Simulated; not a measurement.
# Tm2SO2, PBE +U: a self-consistent calculation at fixed positions

Program: an electronic-structure code (development build), plane waves with its own PAW datasets. The cell is a known structure type with other elements put in, at an estimated volume. It was generated, and needn't be a real material.

## Input

Lengths are in Å, energies in eV and positions fractional. Keys for the starting density, mixing and convergence are left out.

```yaml
crystal:
  lattice:
    - [1.98148446, 3.4320298, 0.0]
    - [-1.98148446, 3.4320298, 0.0]
    - [0.0, 0.0, 6.85118183]
  atoms:
    - { symbol: Tm, position: [0.3333, 0.3334, 0.29] }
    - { symbol: Tm, position: [0.6667, 0.6666, 0.71] }
    - { symbol: S, position: [0.0, 0.0, 0.0] }
    - { symbol: O, position: [0.3333, 0.3334, 0.64] }
    - { symbol: O, position: [0.6667, 0.6666, 0.36] }
kpoints:
  mp_grid: { grid: [5, 5, 3], shift: [0.0, 0.0, 0.5] }
magnetization:
  spin_polarized: true
scf:
  occupations: { method: fermi_dirac }
hamiltonian:
  pseudopotentials: { kind: paw }
  xc: pbe
  hubbard:
    projectors: all-electron-ortho-atomic
    sites: [{ species: Tm, l: f, u_eff: 5.55 }]
basis:
  ecutwfc: 420
```

## Result

- Free energy: -27867.5926 eV per cell, -5573.5185 eV per atom (its zero depends on the PAW datasets)
- Energy extrapolated to zero smearing: -27867.5816 eV per cell
- Valence electrons: 64
- k-points at the start of the run: 38 (the crystal's symmetry wasn't imposed)
- Spin: collinear
- Total spin moment of the cell: about 0.0 μB

Electrons near each atom are the smooth valence density's integral over a sphere (radii in Å: Tm 1.40, S 1.32, O 0.95). The spheres may overlap, only waves up to 11 Å⁻¹ are summed, and the values aren't ionic charges. The spin moments are the program's own, from other spheres that don't overlap.

| Atom | Electrons | Spin moment, μB |
|---|---|---|
| Tm 1 | 20.59 | -1.95 |
| Tm 2 | 20.59 | 1.95 |
| S 3 | 5.33 | 0.00 |
| O 4 | 5.65 | 0.00 |
| O 5 | 5.65 | 0.00 |

Long-wave Fourier components of the smooth valence density, as its integral over the cell times exp(-iG·r), in electrons:

| h k l | d, Å | Re | Im |
|---|---|---|---|
| 0 0 1 | 6.851 | -12.4 | 0.00 |
| 0 1 0 | 3.432 | -18.4 | 0.00 |
| 1 0 0 | 3.432 | -18.4 | 0.00 |
| 1 1 0 | 3.432 | -18.4 | 0.00 |
| 0 0 2 | 3.426 | -27.7 | 0.00 |
| 0 1 1 | 3.068 | -10.5 | 0.00 |
| 0 1 -1 | 3.068 | 30.0 | 0.00 |
| 1 0 1 | 3.068 | -10.5 | 0.00 |
| 1 0 -1 | 3.068 | 30.0 | 0.00 |
| 1 1 1 | 3.068 | 30.0 | 0.00 |
| 1 1 -1 | 3.068 | -10.5 | 0.00 |
| 0 1 2 | 2.425 | 19.0 | 0.00 |
| 0 1 -2 | 2.425 | 9.33 | 0.00 |
| 1 0 2 | 2.425 | 19.0 | 0.00 |

This state isn't known to be the ground state. An open f shell has many self-consistent states, and a run often ends in a higher one.
